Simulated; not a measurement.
# Tm2Cs2Se6Zn2, r2SCAN: a self-consistent calculation at fixed positions

Program: an electronic-structure code (development build), plane waves with its own PAW datasets. The cell is strained, with displaced atoms. It was generated, and needn't be a real material.

## Input

Lengths are in Å, energies in eV and positions fractional. Keys for the starting density, mixing and convergence are left out.

```yaml
crystal:
  lattice:
    - [4.247633, 0.002558, -0.007237]
    - [2.118886, -7.753487, -0.041098]
    - [0.019078, -0.051242, -10.556747]
  atoms:
    - { symbol: Tm, position: [0.962755, 0.035223, 0.002694] }
    - { symbol: Tm, position: [0.963948, 0.015736, 0.47543] }
    - { symbol: Cs, position: [0.685591, 0.512619, 0.740668] }
    - { symbol: Cs, position: [0.269697, 0.46533, 0.251843] }
    - { symbol: Se, position: [0.304444, 0.225495, 0.945712] }
    - { symbol: Se, position: [0.618704, 0.75962, 0.419156] }
    - { symbol: Se, position: [0.574174, 0.775012, 0.054611] }
    - { symbol: Se, position: [0.365794, 0.199672, 0.563824] }
    - { symbol: Se, position: [0.049175, 0.89776, 0.741156] }
    - { symbol: Se, position: [0.917805, 0.117217, 0.246452] }
    - { symbol: Zn, position: [0.408168, 0.096816, 0.758244] }
    - { symbol: Zn, position: [0.566104, 0.918102, 0.265119] }
kpoints:
  mp_grid: { grid: [5, 3, 2], shift: [0.0, 0.5, 0.0] }
magnetization:
  spin_polarized: false
scf:
  occupations: { method: fermi_dirac, width: 0.0239 }
  lower_state_search: standard
hamiltonian:
  pseudopotentials: { kind: paw }
  xc: r2scan
total_charge: 1
basis:
  ecutwfc: 500
```

## Result

- Free energy: -76757.9262 eV per cell, -6396.4939 eV per atom (its zero depends on the PAW datasets)
- Energy extrapolated to zero smearing: -76757.9013 eV per cell
- Valence electrons: 183
- k-points at the start of the run: 16
- Spin: not polarised

Electrons near each atom are the smooth valence density's integral over a sphere (radii in Å: Tm 1.40, Cs 1.40, Se 1.40, Zn 1.40). The spheres may overlap, only waves up to 11 Å⁻¹ are summed, and the values aren't ionic charges.

| Atom | Electrons |
|---|---|
| Tm 1 | 20.91 |
| Tm 2 | 20.91 |
| Cs 3 | 6.67 |
| Cs 4 | 6.69 |
| Se 5 | 15.29 |
| Se 6 | 15.30 |
| Se 7 | 14.93 |
| Se 8 | 15.25 |
| Se 9 | 15.00 |
| Se 10 | 15.26 |
| Zn 11 | 11.62 |
| Zn 12 | 11.73 |

Long-wave Fourier components of the smooth valence density, as its integral over the cell times exp(-iG·r), in electrons:

| h k l | d, Å | Re | Im |
|---|---|---|---|
| 0 0 1 | 10.556 | 0.08 | -5.27 |
| 0 1 0 | 7.755 | 79.7 | -8.99 |
| 0 1 1 | 6.279 | 11.5 | -5.91 |
| 0 1 -1 | 6.221 | -14.0 | -2.07 |
| 0 0 2 | 5.278 | 16.9 | 7.44 |
| 0 1 2 | 4.383 | 12.5 | -1.08 |
| 0 1 -2 | 4.344 | 18.6 | -9.17 |
| 1 0 0 | 4.098 | 5.62 | 1.75 |
| 1 1 0 | 4.095 | 1.46 | -8.28 |
| 0 2 0 | 3.877 | 8.31 | -17.0 |
| 1 1 1 | 3.826 | -9.13 | -9.86 |
| 1 0 1 | 3.821 | 26.3 | -3.85 |
| 1 0 -1 | 3.819 | -23.2 | -6.07 |
| 1 1 -1 | 3.811 | 9.71 | -2.96 |

This state isn't known to be the ground state.
